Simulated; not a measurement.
# Rh4Eu2, r2SCAN: a self-consistent calculation at fixed positions

Program: an electronic-structure code (development build), plane waves with its own PAW datasets. The cell is a known structure type with other elements put in, then strained and with its atoms displaced. It was generated, and needn't be a real material.

## Input

Lengths are in Å, energies in eV and positions fractional. Keys for the starting density, mixing and convergence are left out.

```yaml
crystal:
  lattice:
    - [0.048059, 3.840991, 4.054994]
    - [4.022412, 0.065448, 4.037605]
    - [3.949591, 3.750781, 0.138269]
  atoms:
    - { symbol: Rh, position: [0.612396, 0.584876, 0.684387] }
    - { symbol: Rh, position: [0.13338, 0.590842, 0.640862] }
    - { symbol: Rh, position: [0.636708, 0.574845, 0.168155] }
    - { symbol: Rh, position: [0.648793, 0.118286, 0.626597] }
    - { symbol: Eu, position: [0.028002, 0.997977, 0.992369] }
    - { symbol: Eu, position: [0.315278, 0.202072, 0.297305] }
kpoints:
  mp_grid: { grid: [4, 4, 4], shift: [0.0, 0.5, 0.0] }
magnetization:
  spin_polarized: false
scf:
  occupations: { method: fermi_dirac }
  lower_state_search: standard
hamiltonian:
  pseudopotentials: { kind: paw }
  xc: r2scan
basis:
  ecutwfc: 500
```

## Result

- Free energy: -43209.6762 eV per cell, -7201.6127 eV per atom (its zero depends on the PAW datasets)
- Energy extrapolated to zero smearing: -43209.5400 eV per cell
- Valence electrons: 102
- k-points at the start of the run: 32
- Spin: not polarised

Electrons near each atom are the smooth valence density's integral over a sphere (radii in Å: Rh 1.40, Eu 1.40). The spheres may overlap, only waves up to 11 Å⁻¹ are summed, and the values aren't ionic charges.

| Atom | Electrons |
|---|---|
| Rh 1 | 16.24 |
| Rh 2 | 16.20 |
| Rh 3 | 16.27 |
| Rh 4 | 16.29 |
| Eu 5 | 14.75 |
| Eu 6 | 14.77 |

Long-wave Fourier components of the smooth valence density, as its integral over the cell times exp(-iG·r), in electrons:

| h k l | d, Å | Re | Im |
|---|---|---|---|
| 1 1 1 | 4.595 | -2.08 | -8.82 |
| 1 0 0 | 4.526 | -11.0 | 6.27 |
| 0 1 0 | 4.491 | -9.09 | -0.61 |
| 0 0 1 | 4.384 | -8.03 | 9.50 |
| 1 1 0 | 3.973 | 6.52 | 0.21 |
| 0 1 1 | 3.961 | -1.09 | 0.82 |
| 1 0 1 | 3.761 | 3.16 | 5.78 |
| 1 2 1 | 2.849 | 17.4 | 2.40 |
| 2 1 1 | 2.788 | 14.1 | -13.2 |
| 1 0 -1 | 2.763 | 16.4 | -2.43 |
| 1 -1 0 | 2.737 | 14.8 | -8.29 |
| 1 1 2 | 2.717 | 16.4 | -0.90 |
| 0 1 -1 | 2.678 | 14.8 | 7.25 |
| 2 2 1 | 2.430 | 16.0 | -20.2 |

This state isn't known to be the ground state.
